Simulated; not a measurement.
# Ru3TmB2, r2SCAN: a self-consistent calculation at fixed positions

Program: an electronic-structure code (development build), plane waves with its own PAW datasets. The cell is a slab in vacuum. It was generated, and needn't be a real material.

## Input

Lengths are in Å, energies in eV and positions fractional. Keys for the starting density, mixing and convergence are left out.

```yaml
crystal:
  lattice:
    - [5.228669, 0.0, 0.0]
    - [2.60086, 4.563312, 0.0]
    - [0.0, 0.0, 11.743989]
  atoms:
    - { symbol: Ru, position: [0.515129, 0.505926, 0.185569], spin: 2.0 }
    - { symbol: Ru, position: [0.525672, 0.991349, 0.198299], spin: 2.0 }
    - { symbol: Ru, position: [0.020241, 0.487218, 0.189284], spin: 2.0 }
    - { symbol: Tm, position: [0.988086, 0.989451, 0.061387], spin: 2.0 }
    - { symbol: B, position: [0.35065, 0.324333, 0.063939], spin: 0.0 }
    - { symbol: B, position: [0.688225, 0.670985, 0.068771], spin: 0.0 }
kpoints:
  mp_grid: { grid: [4, 4, 1], shift: [0.5, 0.5, 0.0] }
magnetization:
  spin_polarized: true
scf:
  occupations: { method: fermi_dirac }
hamiltonian:
  pseudopotentials: { kind: paw }
  xc: r2scan
basis:
  ecutwfc: 500
```

## Result

- Free energy: -30902.5222 eV per cell, -5150.4204 eV per atom (its zero depends on the PAW datasets)
- Energy extrapolated to zero smearing: -30902.4350 eV per cell
- Valence electrons: 77
- k-points at the start of the run: 8
- Spin: collinear
- Total spin moment of the cell: about 5.4 μB

Electrons near each atom are the smooth valence density's integral over a sphere (radii in Å: Ru 1.40, Tm 1.40, B 1.15). The spheres may overlap, only waves up to 11 Å⁻¹ are summed, and the values aren't ionic charges. The spin moments are the program's own, from other spheres that don't overlap.

| Atom | Electrons | Spin moment, μB |
|---|---|---|
| Ru 1 | 15.41 | 0.72 |
| Ru 2 | 15.31 | 0.83 |
| Ru 3 | 15.41 | 0.70 |
| Tm 4 | 20.73 | 1.58 |
| B 5 | 2.73 | 0.19 |
| B 6 | 2.88 | 0.17 |

Long-wave Fourier components of the smooth valence density, as its integral over the cell times exp(-iG·r), in electrons:

| h k l | d, Å | Re | Im |
|---|---|---|---|
| 0 0 1 | 11.744 | 42.5 | -53.9 |
| 0 0 2 | 5.872 | -12.8 | -46.0 |
| 0 1 0 | 4.563 | 4.10 | 1.38 |
| 1 0 0 | 4.543 | 4.13 | 3.33 |
| 1 1 0 | 4.531 | 3.62 | 3.19 |
| 0 1 1 | 4.253 | 10.3 | 5.81 |
| 0 1 -1 | 4.253 | 9.02 | -3.58 |
| 1 0 1 | 4.237 | 13.1 | 7.10 |
| 1 0 -1 | 4.237 | 8.72 | -3.06 |
| 1 1 1 | 4.227 | 12.3 | 8.20 |
| 1 1 -1 | 4.227 | 9.70 | -2.91 |
| 0 0 3 | 3.915 | -23.3 | -4.84 |
| 0 1 2 | 3.603 | 18.8 | -1.27 |
| 0 1 -2 | 3.603 | 17.0 | 2.48 |

This state isn't known to be the ground state. An open f shell has many self-consistent states, and a run often ends in a higher one.
